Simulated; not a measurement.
# TmSi3, a composed functional: a self-consistent calculation at fixed positions

Program: an electronic-structure code (development build), plane waves with its own PAW datasets. The cell is a known structure type with other elements put in, then strained and with its atoms displaced. It was generated, and needn't be a real material.

## Input

Lengths are in Å, energies in eV and positions fractional. Keys for the starting density, mixing and convergence are left out.

```yaml
crystal:
  lattice:
    - [4.192335, 0.037403, 0.002223]
    - [0.037403, 4.175031, -0.02417]
    - [0.002223, -0.02417, 4.224083]
  atoms:
    - { symbol: Tm, position: [0.065151, 0.014282, 0.967239] }
    - { symbol: Si, position: [0.004564, 0.53691, 0.489067] }
    - { symbol: Si, position: [0.496896, 0.007065, 0.567662] }
    - { symbol: Si, position: [0.495102, 0.515149, 0.049703] }
kpoints:
  mp_grid: { grid: [4, 4, 4], shift: [0.0, 0.0, 0.5] }
magnetization:
  spin_polarized: false
scf:
  occupations: { method: gaussian, width: 0.0579 }
  lower_state_search: "off"
hamiltonian:
  pseudopotentials: { kind: paw }
  xc:
    exchange: { pbe: { weight: 1.0, kappa: 0.6, mu: 0.1886 } }
    correlation: lyp
basis:
  ecutwfc: 420
```

## Result

- Free energy: -14744.3155 eV per cell, -3686.0789 eV per atom (its zero depends on the PAW datasets)
- Energy extrapolated to zero smearing: -14744.3062 eV per cell
- Valence electrons: 35
- k-points at the start of the run: 32
- Spin: not polarised

Electrons near each atom are the smooth valence density's integral over a sphere (radii in Å: Tm 1.40, Si 1.40). The spheres may overlap, only waves up to 11 Å⁻¹ are summed, and the values aren't ionic charges.

| Atom | Electrons |
|---|---|
| Tm 1 | 21.22 |
| Si 2 | 3.14 |
| Si 3 | 3.24 |
| Si 4 | 3.19 |

Long-wave Fourier components of the smooth valence density, as its integral over the cell times exp(-iG·r), in electrons:

| h k l | d, Å | Re | Im |
|---|---|---|---|
| 0 0 1 | 4.224 | 16.2 | 3.94 |
| 1 0 0 | 4.192 | 14.9 | -7.61 |
| 0 1 0 | 4.174 | 16.4 | -1.06 |
| 0 1 -1 | 2.986 | 14.0 | -5.58 |
| 1 1 0 | 2.985 | 12.7 | -7.32 |
| 1 0 1 | 2.977 | 14.3 | -3.36 |
| 1 0 -1 | 2.974 | 11.6 | -8.91 |
| 0 1 1 | 2.952 | 14.6 | 2.58 |
| 1 -1 0 | 2.932 | 13.7 | -5.07 |
| 1 1 -1 | 2.446 | 11.8 | -8.75 |
| 1 1 1 | 2.429 | 14.4 | -4.41 |
| 1 -1 1 | 2.419 | 14.8 | -1.67 |
| 1 -1 -1 | 2.398 | 12.8 | -6.35 |
| 0 0 2 | 2.112 | 11.4 | 4.68 |

This state isn't known to be the ground state.
